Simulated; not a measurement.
# Bi2Cd2I2Se4, PBE: a self-consistent calculation at fixed positions

Program: an electronic-structure code (development build), plane waves with its own PAW datasets. The cell is strained, with displaced atoms. It was generated, and needn't be a real material.

## Input

Lengths are in Å, energies in eV and positions fractional. Keys for the starting density, mixing and convergence are left out.

```yaml
crystal:
  lattice:
    - [-0.01264, 4.156903, -0.002014]
    - [6.891808, -2.099044, -0.035165]
    - [0.211814, 0.004426, -10.14429]
  atoms:
    - { symbol: Bi, position: [0.289062, 0.587482, 0.319714] }
    - { symbol: Bi, position: [0.72043, 0.417915, 0.685875] }
    - { symbol: Cd, position: [0.005033, 0.998865, 0.500327] }
    - { symbol: Cd, position: [0.004117, 0.003404, 0.997673] }
    - { symbol: I, position: [0.351775, 0.728953, 0.922591] }
    - { symbol: I, position: [0.658744, 0.268381, 0.079054] }
    - { symbol: Se, position: [0.919793, 0.849021, 0.258416] }
    - { symbol: Se, position: [0.07949, 0.161468, 0.74087] }
    - { symbol: Se, position: [0.343367, 0.71939, 0.561094] }
    - { symbol: Se, position: [0.641796, 0.296535, 0.443038] }
kpoints:
  mp_grid: { grid: [5, 3, 2], shift: [0.0, 0.0, 0.5] }
magnetization:
  spin_polarized: false
scf:
  occupations: { method: fermi_dirac }
  lower_state_search: "off"
hamiltonian:
  pseudopotentials: { kind: paw }
  xc: pbe
basis:
  ecutwfc: 420
```

## Result

- Free energy: -78208.5483 eV per cell, -7820.8548 eV per atom (its zero depends on the PAW datasets)
- Energy extrapolated to zero smearing: -78208.5481 eV per cell
- Valence electrons: 168
- k-points at the start of the run: 15
- Spin: not polarised

Electrons near each atom are the smooth valence density's integral over a sphere (radii in Å: Bi 1.40, Cd 1.40, I 1.40, Se 1.40). The spheres may overlap, only waves up to 11 Å⁻¹ are summed, and the values aren't ionic charges.

| Atom | Electrons |
|---|---|
| Bi 1 | 12.72 |
| Bi 2 | 12.73 |
| Cd 3 | 18.64 |
| Cd 4 | 18.65 |
| I 5 | 15.10 |
| I 6 | 15.11 |
| Se 7 | 15.02 |
| Se 8 | 15.04 |
| Se 9 | 15.02 |
| Se 10 | 15.02 |

Long-wave Fourier components of the smooth valence density, as its integral over the cell times exp(-iG·r), in electrons:

| h k l | d, Å | Re | Im |
|---|---|---|---|
| 0 0 1 | 10.143 | -13.3 | 0.73 |
| 0 1 0 | 6.883 | 19.8 | -0.09 |
| 0 1 1 | 5.766 | 22.1 | -1.42 |
| 0 1 -1 | 5.628 | -0.40 | -0.39 |
| 0 0 2 | 5.072 | 27.1 | 0.16 |
| 0 1 2 | 4.135 | 8.80 | -0.47 |
| 0 1 -2 | 4.033 | 36.6 | 1.02 |
| 1 -1 0 | 3.986 | 12.8 | -0.60 |
| 1 0 0 | 3.973 | 20.1 | -0.94 |
| 1 -1 -1 | 3.718 | 9.25 | 3.18 |
| 1 0 1 | 3.710 | 13.3 | 1.91 |
| 1 -1 1 | 3.702 | -8.94 | 1.48 |
| 1 0 -1 | 3.688 | -9.20 | 0.59 |
| 0 2 0 | 3.442 | -13.9 | 1.61 |

This state isn't known to be the ground state.
